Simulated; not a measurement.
# Cu4B2Zr3, PBEsol: a self-consistent calculation at fixed positions

Program: an electronic-structure code (development build), plane waves with its own PAW datasets. The cell is a known structure type with other elements put in, at an estimated volume. It was generated, and needn't be a real material.

## Input

Lengths are in Å, energies in eV and positions fractional. Keys for the starting density, mixing and convergence are left out.

```yaml
crystal:
  lattice:
    - [3.015734, 5.2234, 0.0]
    - [-3.015734, 5.2234, 0.0]
    - [0.0, 0.0, 3.767301]
  atoms:
    - { symbol: Cu, position: [0.0, 0.0, 0.5] }
    - { symbol: Cu, position: [0.249, 0.751, 0.0] }
    - { symbol: Cu, position: [0.751, 0.0, 0.0] }
    - { symbol: Cu, position: [0.0, 0.249, 0.0] }
    - { symbol: B, position: [0.3333, 0.3334, 0.0] }
    - { symbol: B, position: [0.6667, 0.6666, 0.0] }
    - { symbol: Zr, position: [0.58, 0.42, 0.5] }
    - { symbol: Zr, position: [0.42, 0.0, 0.5] }
    - { symbol: Zr, position: [0.0, 0.58, 0.5] }
kpoints:
  mp_grid: { grid: [4, 4, 5], shift: [0.0, 0.0, 0.5] }
magnetization:
  spin_polarized: false
scf:
  occupations: { method: fermi_dirac }
  lower_state_search: "off"
hamiltonian:
  pseudopotentials: { kind: paw }
  xc: pbesol
basis:
  ecutwfc: 420
```

## Result

- Free energy: -39049.2845 eV per cell, -4338.8094 eV per atom (its zero depends on the PAW datasets)
- Energy extrapolated to zero smearing: -39049.1853 eV per cell
- Valence electrons: 118
- k-points at the start of the run: 21
- Spin: not polarised

Electrons near each atom are the smooth valence density's integral over a sphere (radii in Å: Cu 1.40, B 1.15, Zr 1.40). The spheres may overlap, only waves up to 11 Å⁻¹ are summed, and the values aren't ionic charges.

| Atom | Electrons |
|---|---|
| Cu 1 | 19.23 |
| Cu 2 | 19.00 |
| Cu 3 | 19.00 |
| Cu 4 | 19.00 |
| B 5 | 2.73 |
| B 6 | 2.73 |
| Zr 7 | 10.13 |
| Zr 8 | 10.13 |
| Zr 9 | 10.13 |

Long-wave Fourier components of the smooth valence density, as its integral over the cell times exp(-iG·r), in electrons:

| h k l | d, Å | Re | Im |
|---|---|---|---|
| 0 1 0 | 5.223 | 25.4 | 0.00 |
| 1 0 0 | 5.223 | 25.4 | 0.00 |
| 1 1 0 | 5.223 | 25.4 | 0.00 |
| 0 0 1 | 3.767 | 13.2 | 0.00 |
| 0 1 1 | 3.055 | 3.30 | 0.00 |
| 0 1 -1 | 3.055 | 3.30 | 0.00 |
| 1 0 1 | 3.055 | 3.30 | 0.00 |
| 1 0 -1 | 3.055 | 3.30 | 0.00 |
| 1 1 1 | 3.055 | 3.30 | 0.00 |
| 1 1 -1 | 3.055 | 3.30 | 0.00 |
| 1 2 0 | 3.016 | -4.17 | 18.3 |
| 1 -1 0 | 3.016 | -4.17 | 18.3 |
| 2 1 0 | 3.016 | -4.17 | -18.3 |
| 0 2 0 | 2.612 | 9.10 | 0.00 |

This state isn't known to be the ground state.
